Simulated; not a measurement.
# La2In2Ge6, a composed functional: a self-consistent calculation at fixed positions

Program: an electronic-structure code (development build), plane waves with its own PAW datasets. The cell is a known structure type with other elements put in, then strained and with its atoms displaced. It was generated, and needn't be a real material.

## Input

Lengths are in Å, energies in eV and positions fractional. Keys for the starting density, mixing and convergence are left out.

```yaml
crystal:
  lattice:
    - [3.226027, 5.594932, -0.131739]
    - [-3.113308, 5.529853, 0.026258]
    - [-0.146927, -0.056633, 5.928809]
  atoms:
    - { symbol: La, position: [0.336532, 0.285494, 0.739007] }
    - { symbol: La, position: [0.639386, 0.704686, 0.295424] }
    - { symbol: In, position: [0.007434, 0.012652, 0.037819] }
    - { symbol: In, position: [0.952392, 0.039876, 0.443695] }
    - { symbol: Ge, position: [0.220833, 0.182623, 0.234169] }
    - { symbol: Ge, position: [0.818548, 0.423441, 0.728891] }
    - { symbol: Ge, position: [0.627147, 0.161134, 0.200917] }
    - { symbol: Ge, position: [0.798134, 0.80914, 0.765217] }
    - { symbol: Ge, position: [0.192882, 0.619659, 0.236973] }
    - { symbol: Ge, position: [0.347985, 0.811654, 0.769791] }
kpoints:
  mp_grid: { grid: [3, 4, 3], shift: [0.0, 0.0, 0.5] }
magnetization:
  spin_polarized: false
scf:
  occupations: { method: fermi_dirac, width: 0.0723 }
  lower_state_search: "off"
hamiltonian:
  pseudopotentials: { kind: paw }
  xc: { exchange: { b88: 0.39, rpbe: 0.61 }, correlation: pbesol }
basis:
  ecutwfc: 420
```

## Result

- Free energy: -49638.5366 eV per cell, -4963.8537 eV per atom (its zero depends on the PAW datasets)
- Energy extrapolated to zero smearing: -49638.4873 eV per cell
- Valence electrons: 132
- k-points at the start of the run: 19
- Spin: not polarised

Electrons near each atom are the smooth valence density's integral over a sphere (radii in Å: La 1.40, In 1.40, Ge 1.40). The spheres may overlap, only waves up to 11 Å⁻¹ are summed, and the values aren't ionic charges.

| Atom | Electrons |
|---|---|
| La 1 | 8.29 |
| La 2 | 8.30 |
| In 3 | 12.12 |
| In 4 | 11.95 |
| Ge 5 | 13.27 |
| Ge 6 | 13.07 |
| Ge 7 | 13.42 |
| Ge 8 | 13.04 |
| Ge 9 | 13.05 |
| Ge 10 | 12.98 |

Long-wave Fourier components of the smooth valence density, as its integral over the cell times exp(-iG·r), in electrons:

| h k l | d, Å | Re | Im |
|---|---|---|---|
| 0 0 1 | 5.923 | 4.65 | -5.68 |
| 1 1 0 | 5.561 | 6.51 | -0.61 |
| 1 0 0 | 5.550 | 11.6 | 0.07 |
| 0 1 0 | 5.457 | 18.0 | 0.27 |
| 1 0 -1 | 4.160 | 14.0 | -3.34 |
| 1 1 -1 | 4.091 | -17.1 | 10.5 |
| 0 1 1 | 4.082 | -11.7 | -8.94 |
| 1 1 1 | 4.018 | 20.3 | -2.27 |
| 1 0 1 | 3.948 | -15.9 | -6.49 |
| 0 1 -1 | 3.948 | 21.6 | 8.54 |
| 2 1 0 | 3.227 | 9.28 | -4.29 |
| 1 2 0 | 3.172 | 11.0 | 7.44 |
| 1 -1 0 | 3.166 | 5.94 | 1.55 |
| 0 0 2 | 2.961 | -49.6 | -4.32 |

This state isn't known to be the ground state.
